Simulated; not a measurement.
# Ni5Sc, PBE: a self-consistent calculation at fixed positions

Program: an electronic-structure code (development build), plane waves with its own PAW datasets. The cell is a known structure type with other elements put in, then strained and with its atoms displaced. It was generated, and needn't be a real material.

## Input

Lengths are in Å, energies in eV and positions fractional. Keys for the starting density, mixing and convergence are left out.

```yaml
crystal:
  lattice:
    - [2.492249, 4.282255, -0.019481]
    - [-2.389491, 4.222927, 0.070097]
    - [-0.07171, 0.023394, 3.802333]
  atoms:
    - { symbol: Ni, position: [0.496256, 0.510196, 0.49595] }
    - { symbol: Ni, position: [0.511464, 0.979375, 0.477581] }
    - { symbol: Ni, position: [0.030602, 0.486837, 0.48806] }
    - { symbol: Ni, position: [0.340904, 0.341656, 0.992327] }
    - { symbol: Ni, position: [0.673632, 0.671519, 0.03241] }
    - { symbol: Sc, position: [0.002497, 0.010567, 0.986702] }
kpoints:
  mp_grid: { grid: [4, 4, 5], shift: [0.5, 0.0, 0.5] }
magnetization:
  spin_polarized: false
scf:
  occupations: { method: fermi_dirac }
  lower_state_search: "off"
hamiltonian:
  pseudopotentials: { kind: paw }
  xc: pbe
basis:
  ecutwfc: 420
```

## Result

- Free energy: -31335.6202 eV per cell, -5222.6034 eV per atom (its zero depends on the PAW datasets)
- Energy extrapolated to zero smearing: -31335.4885 eV per cell
- Valence electrons: 101
- k-points at the start of the run: 40
- Spin: not polarised

Electrons near each atom are the smooth valence density's integral over a sphere (radii in Å: Ni 1.38, Sc 1.40). The spheres may overlap, only waves up to 11 Å⁻¹ are summed, and the values aren't ionic charges.

| Atom | Electrons |
|---|---|
| Ni 1 | 17.99 |
| Ni 2 | 18.03 |
| Ni 3 | 17.95 |
| Ni 4 | 17.96 |
| Ni 5 | 18.04 |
| Sc 6 | 9.40 |

Long-wave Fourier components of the smooth valence density, as the integral over the cell of the density times exp(-iG·r), in electrons:

| h k l | d, Å | Re | Im |
|---|---|---|---|
| 1 0 0 | 4.277 | -23.3 | -1.63 |
| 1 1 0 | 4.251 | -22.5 | 0.83 |
| 0 1 0 | 4.187 | -23.3 | 1.83 |
| 0 0 1 | 3.800 | -7.60 | -5.30 |
| 1 0 -1 | 2.879 | 3.36 | -0.44 |
| 0 1 1 | 2.869 | 9.16 | -0.62 |
| 1 1 1 | 2.851 | 3.42 | 4.97 |
| 1 1 -1 | 2.815 | 8.90 | -3.54 |
| 1 0 1 | 2.804 | 8.96 | 4.76 |
| 0 1 -1 | 2.762 | 2.74 | -2.38 |
| 2 1 0 | 2.477 | 17.7 | -0.06 |
| 1 -1 0 | 2.439 | 17.8 | 6.94 |
| 1 2 0 | 2.425 | 17.1 | -5.15 |
| 2 0 0 | 2.138 | 25.6 | -4.35 |

This state isn't known to be the ground state. Spin polarisation was switched off, and a magnetic state may lie much lower.
